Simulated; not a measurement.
# RuHf, r2SCAN with spin-orbit coupling: a self-consistent calculation at fixed positions

Program: an electronic-structure code (development build), plane waves with its own PAW datasets. The cell is strained, with displaced atoms. It was generated, and needn't be a real material.

## Input

Lengths are in Å, energies in eV and positions fractional. Keys for the starting density, mixing and convergence are left out.

```yaml
crystal:
  lattice:
    - [3.131919, 0.07183, -0.002884]
    - [0.07183, 3.377588, -0.077482]
    - [-0.002884, -0.077482, 3.383847]
  atoms:
    - { symbol: Ru, position: [0.516059, 0.52224, 0.511655], spin: 2, spin_axis: [-0.00085, -0.02289, 0.99974] }
    - { symbol: Hf, position: [0.109086, 0.048538, 0.959602] }
kpoints:
  mp_grid: { grid: [6, 5, 5], shift: [0.5, 0.0, 0.0] }
magnetization:
  noncollinear: true
  spin_orbit: true
scf:
  occupations: { method: fermi_dirac, width: 0.0188 }
hamiltonian:
  pseudopotentials: { kind: paw_fr }
  xc: r2scan
basis:
  ecutwfc: 500
```

## Result

- Free energy: -21593.0493 eV per cell, -10796.5246 eV per atom (its zero depends on the PAW datasets)
- Energy extrapolated to zero smearing: -21593.0493 eV per cell
- Valence electrons: 42
- k-points at the start of the run: 150
- Spin: spinor wavefunctions, with every site's spin moment under 0.01 μB

Electrons near each atom are the smooth valence density's integral over a sphere (radii in Å: Ru 1.40, Hf 1.40). The spheres may overlap, only waves up to 11 Å⁻¹ are summed, and the values aren't ionic charges.

| Atom | Electrons |
|---|---|
| Ru 1 | 15.27 |
| Hf 2 | 24.09 |

Long-wave Fourier components of the smooth valence density, as its integral over the cell times exp(-iG·r), in electrons:

| h k l | d, Å | Re | Im |
|---|---|---|---|
| 0 0 1 | 3.381 | 7.38 | 5.52 |
| 0 1 0 | 3.372 | 7.17 | -4.12 |
| 1 0 0 | 3.130 | 3.83 | -10.4 |
| 0 1 -1 | 2.444 | 20.3 | -8.38 |
| 1 1 0 | 2.346 | 14.9 | -13.7 |
| 0 1 1 | 2.335 | 21.3 | -2.27 |
| 1 0 -1 | 2.297 | 15.4 | -11.5 |
| 1 0 1 | 2.296 | 19.7 | -7.12 |
| 1 -1 0 | 2.245 | 19.6 | -4.83 |
| 1 1 -1 | 1.957 | -1.59 | -10.3 |
| 1 1 1 | 1.899 | 3.53 | -6.06 |
| 1 -1 1 | 1.897 | 6.14 | -1.28 |
| 1 -1 -1 | 1.845 | 3.99 | -7.04 |
| 0 0 2 | 1.691 | 12.5 | 4.10 |

This state isn't known to be the ground state.
